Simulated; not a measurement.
# FPt, r2SCAN: a self-consistent calculation at fixed positions

Program: an electronic-structure code (development build), plane waves with its own PAW datasets. The system is an isolated atom, molecule or cluster in a periodic box.

## Input

Lengths are in Å, energies in eV and positions fractional. Keys for the starting density, mixing and convergence are left out.

```yaml
crystal:
  lattice:
    - [11.679367, 0.0, 0.0]
    - [0.0, 10.725742, 0.0]
    - [0.0, 0.0, 11.327632]
  atoms:
    - { symbol: F, position: [0.316797, 0.118988, 0.967883] }
    - { symbol: Pt, position: [0.440058, 0.094141, 0.064777] }
kpoints:
  mp_grid: { grid: [1, 1, 1], shift: [0.0, 0.0, 0.0] }
magnetization:
  spin_polarized: false
scf:
  occupations: { method: fermi_dirac }
  lower_state_search: "off"
hamiltonian:
  pseudopotentials: { kind: paw }
  xc: r2scan
basis:
  ecutwfc: 500
```

## Result

- Free energy: -13340.6277 eV per cell, -6670.3138 eV per atom (its zero depends on the PAW datasets)
- Energy extrapolated to zero smearing: -13340.4835 eV per cell
- Valence electrons: 25
- k-points at the start of the run: 1
- Spin: not polarised

Electrons near each atom are the smooth valence density's integral over a sphere (radii in Å: F 0.96, Pt 1.40). The spheres may overlap, only waves up to 11 Å⁻¹ are summed, and the values aren't ionic charges.

| Atom | Electrons |
|---|---|
| F 1 | 6.71 |
| Pt 2 | 16.84 |

Long-wave Fourier components of the smooth valence density, as its integral over the cell times exp(-iG·r), in electrons:

| h k l | d, Å | Re | Im |
|---|---|---|---|
| 1 0 0 | 11.679 | -18.8 | -12.8 |
| 0 0 1 | 11.328 | 22.6 | -5.30 |
| 0 1 0 | 10.726 | 19.3 | -14.3 |
| 1 0 1 | 8.131 | -18.1 | -6.35 |
| 1 0 -1 | 8.131 | -15.7 | -17.3 |
| 1 1 0 | 7.900 | -22.4 | 0.73 |
| 1 -1 0 | 7.900 | -7.03 | -20.1 |
| 0 1 1 | 7.788 | 14.8 | -17.3 |
| 0 1 -1 | 7.788 | 20.1 | -8.68 |
| 1 1 1 | 6.480 | -18.5 | 5.31 |
| 1 1 -1 | 6.480 | -22.1 | -4.36 |
| 1 -1 1 | 6.480 | -9.99 | -14.4 |
| 1 -1 -1 | 6.480 | -2.18 | -22.2 |
| 2 0 0 | 5.840 | 6.78 | 15.6 |

This state isn't known to be the ground state.
